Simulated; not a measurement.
# Sr5Cd2Sb4O2, r2SCAN: a self-consistent calculation at fixed positions

Program: an electronic-structure code (development build), plane waves with its own PAW datasets. The cell is a known structure type with other elements put in, then strained and with its atoms displaced. It was generated, and needn't be a real material.

## Input

Lengths are in Å, energies in eV and positions fractional. Keys for the starting density, mixing and convergence are left out.

```yaml
crystal:
  lattice:
    - [-0.01308, 4.737613, 0.002515]
    - [8.311976, -2.391696, -0.004388]
    - [-0.335677, 2.365121, -8.679618]
  atoms:
    - { symbol: Sr, position: [0.999493, 0.339827, 0.298358] }
    - { symbol: Sr, position: [0.984738, 0.657291, 0.700822] }
    - { symbol: Sr, position: [0.320841, 0.954631, 0.334493] }
    - { symbol: Sr, position: [0.739145, 0.046518, 0.637804] }
    - { symbol: Sr, position: [0.044457, 0.01551, 0.981745] }
    - { symbol: Cd, position: [0.247996, 0.412666, 0.888162] }
    - { symbol: Cd, position: [0.761414, 0.616, 0.123449] }
    - { symbol: Sb, position: [0.356541, 0.72673, 0.969038] }
    - { symbol: Sb, position: [0.642561, 0.289807, 0.016466] }
    - { symbol: Sb, position: [0.397719, 0.350517, 0.5697] }
    - { symbol: Sb, position: [0.591863, 0.651464, 0.445394] }
    - { symbol: O, position: [0.125322, 0.934486, 0.683559] }
    - { symbol: O, position: [0.850245, 0.056728, 0.307913] }
kpoints:
  mp_grid: { grid: [4, 2, 2], shift: [0.0, 0.0, 0.5] }
magnetization:
  spin_polarized: false
scf:
  occupations: { method: fermi_dirac }
  lower_state_search: "off"
hamiltonian:
  pseudopotentials: { kind: paw }
  xc: r2scan
basis:
  ecutwfc: 500
```

## Result

- Free energy: -61459.1306 eV per cell, -4727.6254 eV per atom (its zero depends on the PAW datasets)
- Energy extrapolated to zero smearing: -61459.1157 eV per cell
- Valence electrons: 162
- k-points at the start of the run: 8
- Spin: not polarised

Electrons near each atom are the smooth valence density's integral over a sphere (radii in Å: Sr 1.40, Cd 1.40, Sb 1.40, O 0.95). The spheres may overlap, only waves up to 11 Å⁻¹ are summed, and the values aren't ionic charges.

| Atom | Electrons |
|---|---|
| Sr 1 | 8.09 |
| Sr 2 | 8.12 |
| Sr 3 | 8.03 |
| Sr 4 | 8.02 |
| Sr 5 | 8.05 |
| Cd 6 | 18.90 |
| Cd 7 | 18.81 |
| Sb 8 | 13.33 |
| Sb 9 | 13.31 |
| Sb 10 | 13.25 |
| Sb 11 | 13.26 |
| O 12 | 5.63 |
| O 13 | 5.62 |

Long-wave Fourier components of the smooth valence density, as its integral over the cell times exp(-iG·r), in electrons:

| h k l | d, Å | Re | Im |
|---|---|---|---|
| 0 0 1 | 8.681 | 18.4 | 1.46 |
| 0 1 0 | 8.300 | -24.9 | 2.43 |
| 0 1 -1 | 6.115 | -20.3 | 1.84 |
| 0 1 1 | 5.890 | -8.85 | -1.11 |
| 1 -1 1 | 4.423 | -16.6 | -0.47 |
| 1 0 0 | 4.413 | -8.56 | -0.68 |
| 1 -1 0 | 4.402 | 21.7 | 1.07 |
| 1 0 1 | 4.388 | 32.3 | -2.33 |
| 0 0 2 | 4.340 | 24.7 | 0.48 |
| 0 2 0 | 4.150 | 0.48 | -0.37 |
| 0 1 -2 | 3.907 | -20.3 | -1.26 |
| 0 2 -1 | 3.800 | 9.70 | -1.00 |
| 0 1 2 | 3.788 | -9.29 | -1.48 |
| 0 2 1 | 3.691 | -25.0 | 2.91 |

This state isn't known to be the ground state.
